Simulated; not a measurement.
# Rh3Zr, PBE: a self-consistent calculation at fixed positions

Program: an electronic-structure code (development build), plane waves with its own PAW datasets. The cell is a known structure type with other elements put in, then strained and with its atoms displaced. It was generated, and needn't be a real material.

## Input

Lengths are in Å, energies in eV and positions fractional. Keys for the starting density, mixing and convergence are left out.

```yaml
crystal:
  lattice:
    - [3.803065, 0.028425, 0.060098]
    - [0.028425, 3.711051, -0.00023]
    - [0.060098, -0.00023, 3.66119]
  atoms:
    - { symbol: Rh, position: [0.071917, 0.515259, 0.481653] }
    - { symbol: Rh, position: [0.551619, 0.022599, 0.518057] }
    - { symbol: Rh, position: [0.492183, 0.53, 0.944056] }
    - { symbol: Zr, position: [0.991508, 0.013102, 0.994242] }
kpoints:
  mp_grid: { grid: [5, 5, 5], shift: [0.5, 0.0, 0.0] }
magnetization:
  spin_polarized: false
scf:
  occupations: { method: fermi_dirac }
  lower_state_search: "off"
hamiltonian:
  pseudopotentials: { kind: paw }
  xc: pbe
basis:
  ecutwfc: 420
```

## Result

- Free energy: -23392.5265 eV per cell, -5848.1316 eV per atom (its zero depends on the PAW datasets)
- Energy extrapolated to zero smearing: -23392.4765 eV per cell
- Valence electrons: 63
- k-points at the start of the run: 63
- Spin: not polarised

Electrons near each atom are the smooth valence density's integral over a sphere (radii in Å: Rh 1.40, Zr 1.40). The spheres may overlap, only waves up to 11 Å⁻¹ are summed, and the values aren't ionic charges.

| Atom | Electrons |
|---|---|
| Rh 1 | 16.97 |
| Rh 2 | 17.00 |
| Rh 3 | 17.03 |
| Zr 4 | 10.86 |

Long-wave Fourier components of the smooth valence density, as its integral over the cell times exp(-iG·r), in electrons:

| h k l | d, Å | Re | Im |
|---|---|---|---|
| 1 0 0 | 3.801 | -5.63 | -1.68 |
| 0 1 0 | 3.711 | -4.89 | 1.16 |
| 0 0 1 | 3.660 | -5.63 | 4.50 |
| 1 0 1 | 2.680 | -4.12 | -4.22 |
| 1 1 0 | 2.676 | -2.13 | 7.90 |
| 1 -1 0 | 2.635 | -4.01 | 7.98 |
| 0 1 -1 | 2.606 | -3.33 | 2.53 |
| 0 1 1 | 2.605 | -4.00 | 0.82 |
| 1 0 -1 | 2.595 | -2.73 | 5.93 |
| 1 1 1 | 2.183 | 24.3 | -5.69 |
| 1 -1 1 | 2.162 | 24.2 | 0.81 |
| 1 1 -1 | 2.137 | 22.7 | -10.8 |
| 1 -1 -1 | 2.116 | 24.3 | -4.25 |
| 2 0 0 | 1.901 | 17.5 | -7.65 |

This state isn't known to be the ground state.
